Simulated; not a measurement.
# Rh6P4Mg, a composed functional: a self-consistent calculation at fixed positions

Program: an electronic-structure code (development build), plane waves with its own PAW datasets. The cell is strained, with displaced atoms. It was generated, and needn't be a real material.

## Input

Lengths are in Å, energies in eV and positions fractional. Keys for the starting density, mixing and convergence are left out.

```yaml
crystal:
  lattice:
    - [3.526763, 6.098793, -8.5e-05]
    - [-3.532609, 6.102169, -0.003936]
    - [0.001928, -0.001162, 3.524037]
  atoms:
    - { symbol: Rh, position: [0.197105, 0.628943, 0.475185] }
    - { symbol: Rh, position: [0.614446, 0.195314, 0.494325] }
    - { symbol: Rh, position: [0.181034, 0.185233, 0.46381] }
    - { symbol: Rh, position: [0.543624, 0.949691, 0.044707] }
    - { symbol: Rh, position: [0.920972, 0.538028, 0.006197] }
    - { symbol: Rh, position: [0.486211, 0.545984, 0.026637] }
    - { symbol: P, position: [0.334238, 0.336492, 0.971308] }
    - { symbol: Mg, position: [0.008358, 0.003576, 0.994722] }
    - { symbol: P, position: [0.834879, 0.354122, 0.503272] }
    - { symbol: P, position: [0.380044, 0.823292, 0.510047] }
    - { symbol: P, position: [0.801051, 0.809167, 0.498947] }
kpoints:
  mp_grid: { grid: [3, 3, 5], shift: [0.0, 0.0, 0.0] }
magnetization:
  spin_polarized: false
scf:
  occupations: { method: fermi_dirac }
  lower_state_search: "off"
hamiltonian:
  pseudopotentials: { kind: paw }
  xc: { exchange: r2scan, correlation: pbe }
basis:
  ecutwfc: 500
```

## Result

- Free energy: -43458.6726 eV per cell, -3950.7884 eV per atom (its zero depends on the PAW datasets)
- Energy extrapolated to zero smearing: -43458.6114 eV per cell
- Valence electrons: 132
- k-points at the start of the run: 23
- Spin: not polarised

Electrons near each atom are the smooth valence density's integral over a sphere (radii in Å: Rh 1.40, P 1.39, Mg 1.40). The spheres may overlap, only waves up to 11 Å⁻¹ are summed, and the values aren't ionic charges.

| Atom | Electrons |
|---|---|
| Rh 1 | 16.70 |
| Rh 2 | 16.68 |
| Rh 3 | 16.84 |
| Rh 4 | 16.76 |
| Rh 5 | 16.55 |
| Rh 6 | 16.70 |
| P 7 | 5.37 |
| Mg 8 | 8.96 |
| P 9 | 5.27 |
| P 10 | 5.24 |
| P 11 | 5.22 |

Long-wave Fourier components of the smooth valence density, as its integral over the cell times exp(-iG·r), in electrons:

| h k l | d, Å | Re | Im |
|---|---|---|---|
| 0 1 0 | 6.113 | -6.42 | -4.06 |
| 1 0 0 | 6.108 | -9.02 | -7.48 |
| 1 1 0 | 6.101 | -5.78 | 6.56 |
| 1 -1 0 | 3.530 | -9.56 | 2.98 |
| 1 2 0 | 3.526 | -13.1 | -0.01 |
| 0 0 1 | 3.524 | 2.60 | -10.1 |
| 2 1 0 | 3.522 | -11.3 | -15.0 |
| 0 2 0 | 3.056 | 14.4 | -24.6 |
| 0 1 -1 | 3.055 | -6.06 | 18.1 |
| 2 0 0 | 3.054 | 15.7 | -15.2 |
| 1 0 1 | 3.053 | -7.45 | 18.8 |
| 1 1 -1 | 3.052 | -5.31 | -16.4 |
| 1 0 -1 | 3.052 | -2.70 | 12.7 |
| 0 1 1 | 3.051 | -5.24 | 16.9 |

This state isn't known to be the ground state.
